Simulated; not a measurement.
# La4In10, r2SCAN: a self-consistent calculation at fixed positions

Program: an electronic-structure code (development build), plane waves with its own PAW datasets. The cell is a known structure type with other elements put in, at an estimated volume. It was generated, and needn't be a real material.

## Input

Lengths are in Å, energies in eV and positions fractional. Keys for the starting density, mixing and convergence are left out.

```yaml
crystal:
  lattice:
    - [4.643905, 0.0, 0.0]
    - [2.321953, -17.988726, 0.0]
    - [0.0, 0.0, -4.711237]
  atoms:
    - { symbol: La, position: [0.4322, 0.1356, 0.0] }
    - { symbol: La, position: [0.5678, 0.8644, 0.0] }
    - { symbol: La, position: [0.2975, 0.405, 0.0] }
    - { symbol: La, position: [0.7025, 0.595, 0.0] }
    - { symbol: In, position: [0.0, 0.0, 0.0] }
    - { symbol: In, position: [0.5, 0.0, 0.5] }
    - { symbol: In, position: [0.1368, 0.7264, 0.0] }
    - { symbol: In, position: [0.8632, 0.2736, 0.0] }
    - { symbol: In, position: [0.3617, 0.2766, 0.5] }
    - { symbol: In, position: [0.6383, 0.7234, 0.5] }
    - { symbol: In, position: [0.0713, 0.8574, 0.5] }
    - { symbol: In, position: [0.9287, 0.1426, 0.5] }
    - { symbol: In, position: [0.2224, 0.5552, 0.5] }
    - { symbol: In, position: [0.7776, 0.4448, 0.5] }
kpoints:
  mp_grid: { grid: [4, 1, 4], shift: [0.0, 0.0, 0.5] }
magnetization:
  spin_polarized: false
scf:
  occupations: { method: fermi_dirac }
  lower_state_search: "off"
hamiltonian:
  pseudopotentials: { kind: paw }
  xc: r2scan
basis:
  ecutwfc: 500
```

## Result

- Free energy: -81184.7304 eV per cell, -5798.9093 eV per atom (its zero depends on the PAW datasets)
- Energy extrapolated to zero smearing: -81184.5947 eV per cell
- Valence electrons: 174
- k-points at the start of the run: 6
- Spin: not polarised

Electrons near each atom are the smooth valence density's integral over a sphere (radii in Å: La 1.40, In 1.40). The spheres may overlap, only waves up to 11 Å⁻¹ are summed, and the values aren't ionic charges.

| Atom | Electrons |
|---|---|
| La 1 | 8.24 |
| La 2 | 8.24 |
| La 3 | 8.19 |
| La 4 | 8.19 |
| In 5 | 11.43 |
| In 6 | 11.43 |
| In 7 | 11.45 |
| In 8 | 11.45 |
| In 9 | 11.44 |
| In 10 | 11.44 |
| In 11 | 11.46 |
| In 12 | 11.46 |
| In 13 | 11.48 |
| In 14 | 11.48 |

Long-wave Fourier components of the smooth valence density, as its integral over the cell times exp(-iG·r), in electrons:

| h k l | d, Å | Re | Im |
|---|---|---|---|
| 0 1 0 | 17.989 | 5.85 | 0.00 |
| 0 2 0 | 8.994 | -3.96 | 0.00 |
| 0 3 0 | 5.996 | 1.10 | 0.00 |
| 0 0 1 | 4.711 | -12.8 | 0.00 |
| 1 0 0 | 4.606 | 5.27 | 0.00 |
| 1 1 0 | 4.606 | 5.29 | 0.00 |
| 0 1 1 | 4.558 | 4.47 | 0.00 |
| 0 1 -1 | 4.558 | 4.47 | 0.00 |
| 0 4 0 | 4.497 | 14.8 | 0.00 |
| 1 2 0 | 4.331 | 1.24 | 0.00 |
| 1 -1 0 | 4.331 | 1.25 | 0.00 |
| 0 2 1 | 4.173 | -7.87 | 0.00 |
| 0 2 -1 | 4.173 | -7.87 | 0.00 |
| 1 3 0 | 3.902 | -3.44 | 0.00 |

This state isn't known to be the ground state.
